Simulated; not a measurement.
# FeCo3N, LDA: a self-consistent calculation at fixed positions

Program: an electronic-structure code (development build), plane waves with its own PAW datasets. The cell is a known structure type with other elements put in, at an estimated volume. It was generated, and needn't be a real material.

## Input

Lengths are in Å, energies in eV and positions fractional. Keys for the starting density, mixing and convergence are left out.

```yaml
crystal:
  lattice:
    - [3.59550719, 0.0, 0.0]
    - [0.0, 3.59550719, 0.0]
    - [0.0, 0.0, 3.59550719]
  atoms:
    - { symbol: Fe, position: [0.0, 0.0, 0.0], spin: 4, spin_axis: [-0.65371, 0.07233, 0.75328] }
    - { symbol: Co, position: [0.0, 0.5, 0.5], spin: 3, spin_axis: [-0.88835, 0.37777, -0.26099] }
    - { symbol: Co, position: [0.5, 0.0, 0.5], spin: 3, spin_axis: [-0.86791, 0.24121, 0.43422] }
    - { symbol: Co, position: [0.5, 0.5, 0.0], spin: 3, spin_axis: [-0.34921, 0.39243, -0.85091] }
    - { symbol: "N", position: [0.5, 0.5, 0.5] }
kpoints:
  mp_grid: { grid: [5, 5, 5], shift: [0.0, 0.0, 0.0] }
magnetization:
  noncollinear: true
  spin_orbit: false
scf:
  occupations: { method: fermi_dirac }
hamiltonian:
  pseudopotentials: { kind: paw }
  xc: lda
basis:
  ecutwfc: 420
```

## Result

- Free energy: -19982.3436 eV per cell, -3996.4687 eV per atom (its zero depends on the PAW datasets)
- Energy extrapolated to zero smearing: -19982.2661 eV per cell
- Valence electrons: 72
- k-points at the start of the run: 27
- Spin: spinor wavefunctions
- Total spin moment of the cell: about (-6.0, 1.8, 2.6) μB

Electrons near each atom are the smooth valence density's integral over a sphere (radii in Å: Fe 1.40, Co 1.39, N 1.02). The spheres may overlap, only waves up to 11 Å⁻¹ are summed, and the values aren't ionic charges. The spin moments are the program's own, under a smooth weight round each atom that overlaps its neighbours', so an atom can show some of a neighbour's spin and they needn't add up to the total.

| Atom | Electrons | Spin moment (x, y, z), μB |
|---|---|---|
| Fe 1 | 15.84 | -2.49, 0.73, 1.06 |
| Co 2 | 17.94 | -1.13, 0.33, 0.48 |
| Co 3 | 17.94 | -1.13, 0.33, 0.48 |
| Co 4 | 17.94 | -1.13, 0.33, 0.48 |
| N 5 | 5.59 | -0.56, 0.17, 0.24 |

Long-wave Fourier components of the smooth valence density, as its integral over the cell times exp(-iG·r), in electrons:

| h k l | d, Å | Re | Im |
|---|---|---|---|
| 0 0 1 | 3.595 | -4.84 | 0.00 |
| 0 1 0 | 3.595 | -4.84 | 0.00 |
| 1 0 0 | 3.595 | -4.84 | 0.00 |
| 0 1 1 | 2.542 | 1.58 | 0.00 |
| 0 1 -1 | 2.542 | 1.58 | 0.00 |
| 1 0 1 | 2.542 | 1.58 | 0.00 |
| 1 0 -1 | 2.542 | 1.58 | 0.00 |
| 1 1 0 | 2.542 | 1.58 | 0.00 |
| 1 -1 0 | 2.542 | 1.58 | 0.00 |
| 1 1 1 | 2.076 | 36.0 | 0.00 |
| 1 1 -1 | 2.076 | 36.0 | 0.00 |
| 1 -1 1 | 2.076 | 36.0 | 0.00 |
| 1 -1 -1 | 2.076 | 36.0 | 0.00 |
| 0 0 2 | 1.798 | 35.1 | 0.00 |

This state isn't known to be the ground state.
